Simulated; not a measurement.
# Pb3Yb, r2SCAN: a self-consistent calculation at fixed positions

Program: an electronic-structure code (development build), plane waves with its own PAW datasets. The cell is a known structure type with other elements put in, then strained and with its atoms displaced. It was generated, and needn't be a real material.

## Input

Lengths are in Å, energies in eV and positions fractional. Keys for the starting density, mixing and convergence are left out.

```yaml
crystal:
  lattice:
    - [-0.134042, 3.893055, 4.005912]
    - [3.72167, 0.016484, 3.855386]
    - [3.688706, 3.709566, 0.049448]
  atoms:
    - { symbol: Pb, position: [0.025794, 0.963912, 0.987839] }
    - { symbol: Pb, position: [0.289551, 0.245417, 0.242469] }
    - { symbol: Pb, position: [0.743824, 0.728438, 0.778492] }
    - { symbol: Yb, position: [0.461889, 0.492772, 0.488539] }
kpoints:
  mp_grid: { grid: [4, 4, 4], shift: [0.5, 0.5, 0.5] }
magnetization:
  spin_polarized: false
scf:
  occupations: { method: fermi_dirac }
  lower_state_search: standard
hamiltonian:
  pseudopotentials: { kind: paw }
  xc: r2scan
basis:
  ecutwfc: 500
```

## Result

- Free energy: -49568.9707 eV per cell, -12392.2427 eV per atom (its zero depends on the PAW datasets)
- Energy extrapolated to zero smearing: -49568.9194 eV per cell
- Valence electrons: 66
- k-points at the start of the run: 32
- Spin: not polarised

Electrons near each atom are the smooth valence density's integral over a sphere (radii in Å: Pb 1.40, Yb 1.40). The spheres may overlap, only waves up to 11 Å⁻¹ are summed, and the values aren't ionic charges.

| Atom | Electrons |
|---|---|
| Pb 1 | 12.05 |
| Pb 2 | 12.14 |
| Pb 3 | 12.11 |
| Yb 4 | 22.07 |

Long-wave Fourier components of the smooth valence density, as its integral over the cell times exp(-iG·r), in electrons:

| h k l | d, Å | Re | Im |
|---|---|---|---|
| 1 0 0 | 4.594 | -12.0 | -6.11 |
| 1 1 1 | 4.382 | -6.53 | -5.62 |
| 0 1 0 | 4.364 | -10.7 | 1.30 |
| 0 0 1 | 4.309 | -7.09 | -0.81 |
| 1 1 0 | 3.901 | 8.81 | 6.32 |
| 1 0 1 | 3.787 | 8.54 | 8.06 |
| 0 1 1 | 3.769 | 8.67 | 4.59 |
| 2 1 1 | 2.789 | 33.1 | 6.14 |
| 1 0 -1 | 2.744 | 35.0 | 0.49 |
| 1 -1 0 | 2.731 | 34.7 | -2.03 |
| 1 2 1 | 2.678 | 33.2 | 8.28 |
| 0 1 -1 | 2.650 | 34.2 | 2.44 |
| 1 1 2 | 2.615 | 32.4 | 5.68 |
| 2 1 0 | 2.400 | -2.81 | -8.10 |

This state isn't known to be the ground state.
